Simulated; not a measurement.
# Sn3Zn2Na12, a composed functional: a self-consistent calculation at fixed positions

Program: an electronic-structure code (development build), plane waves with its own PAW datasets. The cell is a crystal's, with a point defect. It was generated, and needn't be a real material.

## Input

Lengths are in Å, energies in eV and positions fractional. Keys for the starting density, mixing and convergence are left out.

```yaml
crystal:
  lattice:
    - [4.859738, 8.014683, 0.088505]
    - [4.994716, -2.754398, 0.085736]
    - [1.129467, -0.018459, -8.965625]
  atoms:
    - { symbol: Sn, position: [0.075769, 0.222755, 0.7498] }
    - { symbol: Sn, position: [0.578311, 0.722537, 0.748605] }
    - { symbol: Sn, position: [0.423269, 0.282308, 0.245797] }
    - { symbol: Zn, position: [0.997513, 0.993423, 0.997452] }
    - { symbol: Zn, position: [0.495451, 0.497564, 0.002304] }
    - { symbol: Na, position: [0.231408, 0.711458, 0.728417] }
    - { symbol: Na, position: [0.73426, 0.203204, 0.721857] }
    - { symbol: Na, position: [0.264212, 0.791294, 0.279857] }
    - { symbol: Na, position: [0.764745, 0.289393, 0.272578] }
    - { symbol: Na, position: [0.147783, 0.437279, 0.07316] }
    - { symbol: Na, position: [0.64667, 0.932318, 0.073702] }
    - { symbol: Na, position: [0.358494, 0.059096, 0.92414] }
    - { symbol: Na, position: [0.852481, 0.551738, 0.930416] }
    - { symbol: Na, position: [0.091317, 0.261841, 0.41082] }
    - { symbol: Na, position: [0.585686, 0.758986, 0.413709] }
    - { symbol: Na, position: [0.412714, 0.244366, 0.586646] }
    - { symbol: Na, position: [0.918719, 0.75015, 0.59035] }
kpoints:
  mp_grid: { grid: [2, 3, 2], shift: [0.5, 0.0, 0.0] }
magnetization:
  spin_polarized: false
scf:
  occupations: { method: fermi_dirac, width: 0.0377 }
  lower_state_search: "off"
hamiltonian:
  pseudopotentials: { kind: paw }
  xc: { exchange: rpbe, correlation: pbe }
basis:
  ecutwfc: 420
```

## Result

- Free energy: -42617.2140 eV per cell, -2506.8949 eV per atom (its zero depends on the PAW datasets)
- Energy extrapolated to zero smearing: -42617.2013 eV per cell
- Valence electrons: 174
- k-points at the start of the run: 6
- Spin: not polarised

Electrons near each atom are the smooth valence density's integral over a sphere (radii in Å: Sn 1.40, Zn 1.40, Na 1.40). The spheres may overlap, only waves up to 11 Å⁻¹ are summed, and the values aren't ionic charges.

| Atom | Electrons |
|---|---|
| Sn 1 | 12.30 |
| Sn 2 | 12.30 |
| Sn 3 | 12.32 |
| Zn 4 | 11.04 |
| Zn 5 | 11.22 |
| Na 6 | 8.28 |
| Na 7 | 8.27 |
| Na 8 | 8.24 |
| Na 9 | 8.25 |
| Na 10 | 8.30 |
| Na 11 | 8.28 |
| Na 12 | 8.30 |
| Na 13 | 8.30 |
| Na 14 | 8.26 |
| Na 15 | 8.25 |
| Na 16 | 8.26 |
| Na 17 | 8.23 |

Long-wave Fourier components of the smooth valence density, as its integral over the cell times exp(-iG·r), in electrons:

| h k l | d, Å | Re | Im |
|---|---|---|---|
| 1 0 0 | 9.354 | -11.7 | -6.45 |
| 0 0 1 | 8.984 | 19.3 | 13.2 |
| 1 0 1 | 6.648 | -5.96 | 11.9 |
| 1 0 -1 | 6.323 | 5.63 | -10.9 |
| 0 1 0 | 5.675 | -2.00 | -11.4 |
| 0 1 1 | 5.014 | -12.0 | 3.17 |
| 1 1 0 | 4.932 | -4.16 | -9.08 |
| 1 -1 0 | 4.775 | 17.2 | 9.30 |
| 2 0 0 | 4.677 | 15.5 | -8.88 |
| 0 1 -1 | 4.607 | 10.2 | -3.36 |
| 1 1 1 | 4.534 | 20.6 | -2.78 |
| 0 0 2 | 4.492 | -9.29 | -0.87 |
| 1 -1 -1 | 4.313 | 8.22 | -6.17 |
| 2 0 1 | 4.236 | 10.8 | 8.27 |

This state isn't known to be the ground state.
